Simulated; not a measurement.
# Sc6PtTe2, PBEsol with spin-orbit coupling: a self-consistent calculation at fixed positions

Program: an electronic-structure code (development build), plane waves with its own PAW datasets. The cell is a known structure type with other elements put in, at an estimated volume. It was generated, and needn't be a real material.

## Input

Lengths are in Å, energies in eV and positions fractional. Keys for the starting density, mixing and convergence are left out.

```yaml
crystal:
  lattice:
    - [3.861018, 6.687475, 0.0]
    - [-3.861018, 6.687475, 0.0]
    - [0.0, 0.0, 3.839907]
  atoms:
    - { symbol: Sc, position: [0.242, 0.758, 0.0] }
    - { symbol: Sc, position: [0.758, 0.0, 0.0] }
    - { symbol: Sc, position: [0.0, 0.242, 0.0] }
    - { symbol: Sc, position: [0.6068, 0.3932, 0.5] }
    - { symbol: Sc, position: [0.3932, 0.0, 0.5] }
    - { symbol: Sc, position: [0.0, 0.6068, 0.5] }
    - { symbol: Pt, position: [0.0, 0.0, 0.5] }
    - { symbol: Te, position: [0.3333, 0.3334, 0.0] }
    - { symbol: Te, position: [0.6667, 0.6666, 0.0] }
kpoints:
  mp_grid: { grid: [3, 3, 5], shift: [0.0, 0.0, 0.5] }
magnetization:
  noncollinear: true
  spin_orbit: true
scf:
  occupations: { method: fermi_dirac }
hamiltonian:
  pseudopotentials: { kind: paw_fr }
  xc: pbesol
basis:
  ecutwfc: 420
```

## Result

- Free energy: -38902.9948 eV per cell, -4322.5550 eV per atom (its zero depends on the PAW datasets)
- Energy extrapolated to zero smearing: -38902.8205 eV per cell
- Valence electrons: 116
- k-points at the start of the run: 12
- Spin: spinor wavefunctions, with every site's spin moment under 0.01 μB

Electrons near each atom are the smooth valence density's integral over a sphere (radii in Å: Sc 1.40, Pt 1.40, Te 1.40). The spheres may overlap, only waves up to 11 Å⁻¹ are summed, and the values aren't ionic charges.

| Atom | Electrons |
|---|---|
| Sc 1 | 9.66 |
| Sc 2 | 9.66 |
| Sc 3 | 9.66 |
| Sc 4 | 9.50 |
| Sc 5 | 9.50 |
| Sc 6 | 9.50 |
| Pt 7 | 17.15 |
| Te 8 | 14.27 |
| Te 9 | 14.27 |

Long-wave Fourier components of the smooth valence density, as its integral over the cell times exp(-iG·r), in electrons:

| h k l | d, Å | Re | Im |
|---|---|---|---|
| 0 1 0 | 6.688 | 7.29 | 0.00 |
| 1 0 0 | 6.688 | 7.30 | 0.00 |
| 1 1 0 | 6.688 | 7.30 | 0.00 |
| 1 -1 0 | 3.861 | 18.7 | -2.43 |
| 1 2 0 | 3.861 | 18.7 | -2.43 |
| 2 1 0 | 3.861 | 18.7 | 2.43 |
| 0 0 1 | 3.840 | 9.34 | 0.00 |
| 0 2 0 | 3.344 | 4.72 | 0.00 |
| 2 0 0 | 3.344 | 4.69 | 0.00 |
| 2 2 0 | 3.344 | 4.69 | 0.00 |
| 0 1 1 | 3.330 | -10.6 | 0.00 |
| 0 1 -1 | 3.330 | -10.6 | 0.00 |
| 1 0 1 | 3.330 | -10.6 | 0.00 |
| 1 0 -1 | 3.330 | -10.6 | 0.00 |

This state isn't known to be the ground state.
